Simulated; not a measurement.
# LiCs2F6Ge, PBE with spin-orbit coupling: a self-consistent calculation at fixed positions

Program: an electronic-structure code (development build), plane waves with its own PAW datasets. The cell is a known structure type with other elements put in, then strained and with its atoms displaced. It was generated, and needn't be a real material.

## Input

Lengths are in Å, energies in eV and positions fractional. Keys for the starting density, mixing and convergence are left out.

```yaml
crystal:
  lattice:
    - [3.010509, 5.352155, -0.00285]
    - [-3.054326, 5.377453, -0.054183]
    - [0.041779, -0.0268, 4.900524]
  atoms:
    - { symbol: Li, position: [0.988065, 0.017692, 0.453945] }
    - { symbol: Cs, position: [0.33271, 0.304989, 0.282834] }
    - { symbol: Cs, position: [0.685231, 0.635755, 0.717628] }
    - { symbol: F, position: [0.150089, 0.109249, 0.772414] }
    - { symbol: F, position: [0.689608, 0.143648, 0.77182] }
    - { symbol: F, position: [0.115736, 0.743743, 0.745426] }
    - { symbol: F, position: [0.305315, 0.845683, 0.243977] }
    - { symbol: F, position: [0.860192, 0.876239, 0.227505] }
    - { symbol: F, position: [0.850538, 0.281336, 0.26393] }
    - { symbol: Ge, position: [0.998704, 0.977657, 0.985139] }
kpoints:
  mp_grid: { grid: [4, 4, 4], shift: [0.5, 0.5, 0.0] }
magnetization:
  noncollinear: true
  spin_orbit: true
scf:
  occupations: { method: fermi_dirac }
hamiltonian:
  pseudopotentials: { kind: paw_fr }
  xc: pbe
basis:
  ecutwfc: 420
```

## Result

- Free energy: -20707.0286 eV per cell, -2070.7029 eV per atom (its zero depends on the PAW datasets)
- Energy extrapolated to zero smearing: -20706.9745 eV per cell
- Valence electrons: 77
- k-points at the start of the run: 32
- Spin: spinor wavefunctions, with every site's spin moment under 0.01 μB

Electrons near each atom are the smooth valence density's integral over a sphere (radii in Å: Li 1.40, Cs 1.40, F 0.96, Ge 1.40). The spheres may overlap, only waves up to 11 Å⁻¹ are summed, and the values aren't ionic charges.

| Atom | Electrons |
|---|---|
| Li 1 | 4.77 |
| Cs 2 | 6.73 |
| Cs 3 | 6.73 |
| F 4 | 6.75 |
| F 5 | 6.72 |
| F 6 | 6.83 |
| F 7 | 6.71 |
| F 8 | 6.80 |
| F 9 | 6.75 |
| Ge 10 | 14.83 |

Long-wave Fourier components of the smooth valence density, as its integral over the cell times exp(-iG·r), in electrons:

| h k l | d, Å | Re | Im |
|---|---|---|---|
| 1 1 0 | 5.364 | 22.4 | 1.24 |
| 0 1 0 | 5.298 | 24.1 | 0.98 |
| 1 0 0 | 5.261 | 20.9 | 1.19 |
| 0 0 1 | 4.900 | 9.20 | 0.28 |
| 1 1 -1 | 3.637 | 9.81 | 1.92 |
| 0 1 -1 | 3.634 | 12.6 | 1.10 |
| 1 0 1 | 3.603 | 9.12 | 1.33 |
| 1 1 1 | 3.599 | 8.41 | 2.99 |
| 1 0 -1 | 3.569 | 9.42 | -1.09 |
| 0 1 1 | 3.562 | 9.81 | 2.42 |
| 1 2 0 | 3.091 | 11.1 | 5.30 |
| 2 1 0 | 3.070 | 8.53 | 2.93 |
| 1 -1 0 | 3.032 | 8.58 | -4.66 |
| 2 2 0 | 2.682 | -7.35 | 1.18 |

This state isn't known to be the ground state.
